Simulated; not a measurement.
# OH, revPBE0: a self-consistent calculation at fixed positions

Program: an electronic-structure code (development build), plane waves with its own PAW datasets. The system is an isolated atom, molecule or cluster in a periodic box.

## Input

Lengths are in Å, energies in eV and positions fractional. Keys for the starting density, mixing and convergence are left out.

```yaml
crystal:
  lattice:
    - [10.381759, 0.0, 0.0]
    - [0.0, 10.426016, 0.0]
    - [0.0, 0.0, 9.719219]
  atoms:
    - { symbol: O, position: [0.542606157, 0.519993158, 0.500253686], spin: 1.0 }
    - { symbol: H, position: [0.457393843, 0.480006842, 0.499746314] }
kpoints:
  mp_grid: { grid: [1, 1, 1], shift: [0, 0, 0] }
magnetization:
  spin_polarized: true
scf:
  occupations: { method: fermi_dirac }
  lower_state_search: full
hamiltonian:
  pseudopotentials: { kind: paw }
  xc: revpbe0
basis:
  ecutwfc: 420
```

## Result

- Free energy: -581.5261 eV per cell, -290.7630 eV per atom (its zero depends on the PAW datasets)
- Valence electrons: 7
- Spin: collinear
- Total spin moment of the cell: about 1.0 μB

Electrons near each atom are the smooth valence density's integral over a sphere (radii in Å: O 0.95, H 0.66). The spheres may overlap, only waves up to 11 Å⁻¹ are summed, and the values aren't ionic charges. The spin moments are the program's own, from other spheres that don't overlap.

| Atom | Electrons | Spin moment, μB |
|---|---|---|
| O 1 | 5.50 | 0.33 |
| H 2 | 1.03 | -0.01 |

Long-wave Fourier components of the smooth valence density, as its integral over the cell times exp(-iG·r), in electrons:

| h k l | d, Å | Re | Im |
|---|---|---|---|
| 0 1 0 | 10.426 | -6.71 | 0.69 |
| 1 0 0 | 10.382 | -6.54 | 1.46 |
| 0 0 1 | 9.719 | -6.75 | 0.01 |
| 1 1 0 | 7.357 | 6.07 | -2.04 |
| 1 -1 0 | 7.357 | 6.47 | -0.75 |
| 0 1 1 | 7.109 | 6.51 | -0.68 |
| 0 1 -1 | 7.109 | 6.45 | -0.65 |
| 1 0 1 | 7.095 | 6.30 | -1.41 |
| 1 0 -1 | 7.095 | 6.33 | -1.40 |
| 1 1 1 | 5.866 | -5.87 | 1.99 |
| 1 1 -1 | 5.866 | -5.85 | 1.96 |
| 1 -1 1 | 5.866 | -6.20 | 0.73 |
| 1 -1 -1 | 5.866 | -6.30 | 0.72 |
| 0 2 0 | 5.213 | 5.93 | -1.23 |

This state isn't known to be the ground state.
